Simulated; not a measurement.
# NiSiTe3, PBE: a self-consistent calculation at fixed positions

Program: an electronic-structure code (development build), plane waves with its own PAW datasets. The cell is a known structure type with other elements put in, then strained and with its atoms displaced. It was generated, and needn't be a real material.

## Input

Lengths are in Å, energies in eV and positions fractional. Keys for the starting density, mixing and convergence are left out.

```yaml
crystal:
  lattice:
    - [3.221332, 5.808234, 0.068659]
    - [-3.428213, 5.927677, -0.084083]
    - [0.154022, -0.008979, 6.81912]
  atoms:
    - { symbol: Ni, position: [0.298016, 0.353131, 0.51344] }
    - { symbol: Si, position: [0.024629, 0.984142, 0.330578] }
    - { symbol: Te, position: [0.99309, 0.656236, 0.240491] }
    - { symbol: Te, position: [0.370632, 0.967735, 0.222533] }
    - { symbol: Te, position: [0.667154, 0.347919, 0.223269] }
kpoints:
  mp_grid: { grid: [3, 3, 3], shift: [0.5, 0.0, 0.5] }
magnetization:
  spin_polarized: false
scf:
  occupations: { method: fermi_dirac }
  lower_state_search: "off"
hamiltonian:
  pseudopotentials: { kind: paw }
  xc: pbe
basis:
  ecutwfc: 420
```

## Result

- Free energy: -27411.5257 eV per cell, -5482.3051 eV per atom (its zero depends on the PAW datasets)
- Energy extrapolated to zero smearing: -27411.4184 eV per cell
- Valence electrons: 70
- k-points at the start of the run: 14
- Spin: not polarised

Electrons near each atom are the smooth valence density's integral over a sphere (radii in Å: Ni 1.38, Si 1.40, Te 1.40). The spheres may overlap, only waves up to 11 Å⁻¹ are summed, and the values aren't ionic charges.

| Atom | Electrons |
|---|---|
| Ni 1 | 16.92 |
| Si 2 | 3.40 |
| Te 3 | 14.05 |
| Te 4 | 14.10 |
| Te 5 | 13.99 |

Long-wave Fourier components of the smooth valence density, as its integral over the cell times exp(-iG·r), in electrons:

| h k l | d, Å | Re | Im |
|---|---|---|---|
| 0 0 1 | 6.814 | -12.7 | -43.5 |
| 0 1 0 | 5.869 | -9.29 | -9.93 |
| 1 1 0 | 5.865 | -8.45 | 11.4 |
| 1 0 0 | 5.693 | -4.70 | -13.6 |
| 0 1 -1 | 4.540 | 5.07 | 12.4 |
| 1 0 1 | 4.454 | 5.01 | 15.1 |
| 1 1 -1 | 4.448 | 11.2 | -12.9 |
| 1 1 1 | 4.442 | 5.98 | -15.0 |
| 0 1 1 | 4.360 | 12.7 | 10.9 |
| 1 0 -1 | 4.289 | -1.04 | 15.2 |
| 1 2 0 | 3.423 | 1.81 | -27.8 |
| 0 0 2 | 3.407 | -16.3 | -9.08 |
| 1 -1 0 | 3.321 | -3.29 | -19.3 |
| 2 1 0 | 3.318 | 1.58 | 31.2 |

This state isn't known to be the ground state.
